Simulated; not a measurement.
# Se8Tb4Ni4, r2SCAN: a self-consistent calculation at fixed positions

Program: an electronic-structure code (development build), plane waves with its own PAW datasets. The cell is a known structure type with other elements put in, at an estimated volume. It was generated, and needn't be a real material.

## Input

Lengths are in Å, energies in eV and positions fractional. Keys for the starting density, mixing and convergence are left out.

```yaml
crystal:
  lattice:
    - [6.677369, 0.0, 0.0]
    - [0.0, 7.313523, 0.0]
    - [-1.000764, 0.0, 6.932834]
  atoms:
    - { symbol: Se, position: [0.0733, 0.2278, 0.4998] }
    - { symbol: Se, position: [0.9267, 0.7278, 0.0002] }
    - { symbol: Se, position: [0.9267, 0.7722, 0.5002] }
    - { symbol: Se, position: [0.0733, 0.2722, 0.9998] }
    - { symbol: Tb, position: [0.80606, 0.05005, 0.19683] }
    - { symbol: Tb, position: [0.19394, 0.55005, 0.30317] }
    - { symbol: Tb, position: [0.19394, 0.94995, 0.80317] }
    - { symbol: Tb, position: [0.80606, 0.44995, 0.69683] }
    - { symbol: Ni, position: [0.40967, 0.15572, 0.43886] }
    - { symbol: Ni, position: [0.59033, 0.65572, 0.06114] }
    - { symbol: Ni, position: [0.59033, 0.84428, 0.56114] }
    - { symbol: Ni, position: [0.40967, 0.34428, 0.93886] }
    - { symbol: Se, position: [0.4091, 0.6151, 0.7161] }
    - { symbol: Se, position: [0.5909, 0.1151, 0.7839] }
    - { symbol: Se, position: [0.5909, 0.3849, 0.2839] }
    - { symbol: Se, position: [0.4091, 0.8849, 0.2161] }
kpoints:
  mp_grid: { grid: [3, 3, 3], shift: [0.0, 0.0, 0.5] }
magnetization:
  spin_polarized: false
scf:
  occupations: { method: fermi_dirac, width: 0.1384 }
  lower_state_search: standard
hamiltonian:
  pseudopotentials: { kind: paw }
  xc: r2scan
basis:
  ecutwfc: 500
```

## Result

- Free energy: -107032.0207 eV per cell, -6689.5013 eV per atom (its zero depends on the PAW datasets)
- Energy extrapolated to zero smearing: -107031.3702 eV per cell
- Valence electrons: 276
- k-points at the start of the run: 10
- Spin: not polarised

Electrons near each atom are the smooth valence density's integral over a sphere (radii in Å: Se 1.40, Tb 1.40, Ni 1.38). The spheres may overlap, only waves up to 11 Å⁻¹ are summed, and the values aren't ionic charges.

| Atom | Electrons |
|---|---|
| Se 1 | 15.20 |
| Se 2 | 15.20 |
| Se 3 | 15.20 |
| Se 4 | 15.20 |
| Tb 5 | 16.72 |
| Tb 6 | 16.72 |
| Tb 7 | 16.72 |
| Tb 8 | 16.72 |
| Ni 9 | 17.53 |
| Ni 10 | 17.53 |
| Ni 11 | 17.53 |
| Ni 12 | 17.53 |
| Se 13 | 15.17 |
| Se 14 | 15.17 |
| Se 15 | 15.17 |
| Se 16 | 15.17 |

Long-wave Fourier components of the smooth valence density, as its integral over the cell times exp(-iG·r), in electrons:

| h k l | d, Å | Re | Im |
|---|---|---|---|
| 1 0 0 | 6.609 | -30.4 | 0.00 |
| 0 1 1 | 5.032 | -13.2 | 0.00 |
| 0 1 -1 | 5.032 | -13.2 | 0.00 |
| 1 1 0 | 4.903 | -15.6 | 0.00 |
| 1 -1 0 | 4.903 | 15.6 | 0.00 |
| 1 1 -1 | 4.220 | -0.90 | 0.00 |
| 1 -1 -1 | 4.220 | -0.90 | 0.00 |
| 1 1 1 | 3.817 | 38.2 | 0.00 |
| 1 -1 1 | 3.817 | 38.2 | 0.00 |
| 0 2 0 | 3.657 | -20.8 | 0.00 |
| 0 0 2 | 3.466 | 5.86 | 0.00 |
| 2 0 0 | 3.304 | 33.6 | 0.00 |
| 1 0 -2 | 3.268 | -10.4 | 0.00 |
| 0 2 1 | 3.234 | -2.40 | 0.00 |

This state isn't known to be the ground state.
